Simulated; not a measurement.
# Au3Ga4, PBE: a self-consistent calculation at fixed positions

Program: an electronic-structure code (development build), plane waves with its own PAW datasets. The cell is a crystal's, with a point defect. It was generated, and needn't be a real material.

## Input

Lengths are in Å, energies in eV and positions fractional. Keys for the starting density, mixing and convergence are left out.

```yaml
crystal:
  lattice:
    - [6.42484, 0.035139, 0.014964]
    - [0.034425, 6.55912, -0.026869]
    - [0.008002, -0.014667, 3.543199]
  atoms:
    - { symbol: Au, position: [0.182735, 0.976774, 0.286561] }
    - { symbol: Au, position: [0.81117, 0.012371, 0.760942] }
    - { symbol: Au, position: [0.661118, 0.495191, 0.688548] }
    - { symbol: Ga, position: [0.598875, 0.203346, 0.308968] }
    - { symbol: Ga, position: [0.415682, 0.784034, 0.724742] }
    - { symbol: Ga, position: [0.077804, 0.309158, 0.780709] }
    - { symbol: Ga, position: [0.896686, 0.664666, 0.242926] }
kpoints:
  mp_grid: { grid: [3, 3, 5], shift: [0.0, 0.0, 0.0] }
magnetization:
  spin_polarized: false
scf:
  occupations: { method: fermi_dirac }
  lower_state_search: "off"
hamiltonian:
  pseudopotentials: { kind: paw }
  xc: pbe
basis:
  ecutwfc: 420
```

## Result

- Free energy: -54580.2626 eV per cell, -7797.1804 eV per atom (its zero depends on the PAW datasets)
- Energy extrapolated to zero smearing: -54580.2223 eV per cell
- Valence electrons: 109
- k-points at the start of the run: 23
- Spin: not polarised

Electrons near each atom are the smooth valence density's integral over a sphere (radii in Å: Au 1.40, Ga 1.40). The spheres may overlap, only waves up to 11 Å⁻¹ are summed, and the values aren't ionic charges.

| Atom | Electrons |
|---|---|
| Au 1 | 17.82 |
| Au 2 | 17.90 |
| Au 3 | 18.02 |
| Ga 4 | 12.09 |
| Ga 5 | 11.94 |
| Ga 6 | 11.75 |
| Ga 7 | 11.91 |

Long-wave Fourier components of the smooth valence density, as its integral over the cell times exp(-iG·r), in electrons:

| h k l | d, Å | Re | Im |
|---|---|---|---|
| 0 1 0 | 6.559 | 12.4 | 0.03 |
| 1 0 0 | 6.425 | 4.33 | 17.1 |
| 1 1 0 | 4.614 | 12.1 | -14.9 |
| 1 -1 0 | 4.565 | 3.01 | -11.9 |
| 0 0 1 | 3.543 | -9.94 | 13.0 |
| 0 2 0 | 3.279 | 9.12 | -0.83 |
| 2 0 0 | 3.212 | -7.24 | -11.2 |
| 0 1 -1 | 3.128 | -1.69 | 10.1 |
| 1 0 1 | 3.109 | -4.48 | -8.81 |
| 0 1 1 | 3.107 | 2.75 | -9.71 |
| 1 0 -1 | 3.096 | 19.3 | 3.99 |
| 1 2 0 | 2.934 | 23.0 | 10.7 |
| 1 -2 0 | 2.908 | -9.93 | 10.1 |
| 2 1 0 | 2.897 | -40.1 | 5.79 |

This state isn't known to be the ground state.
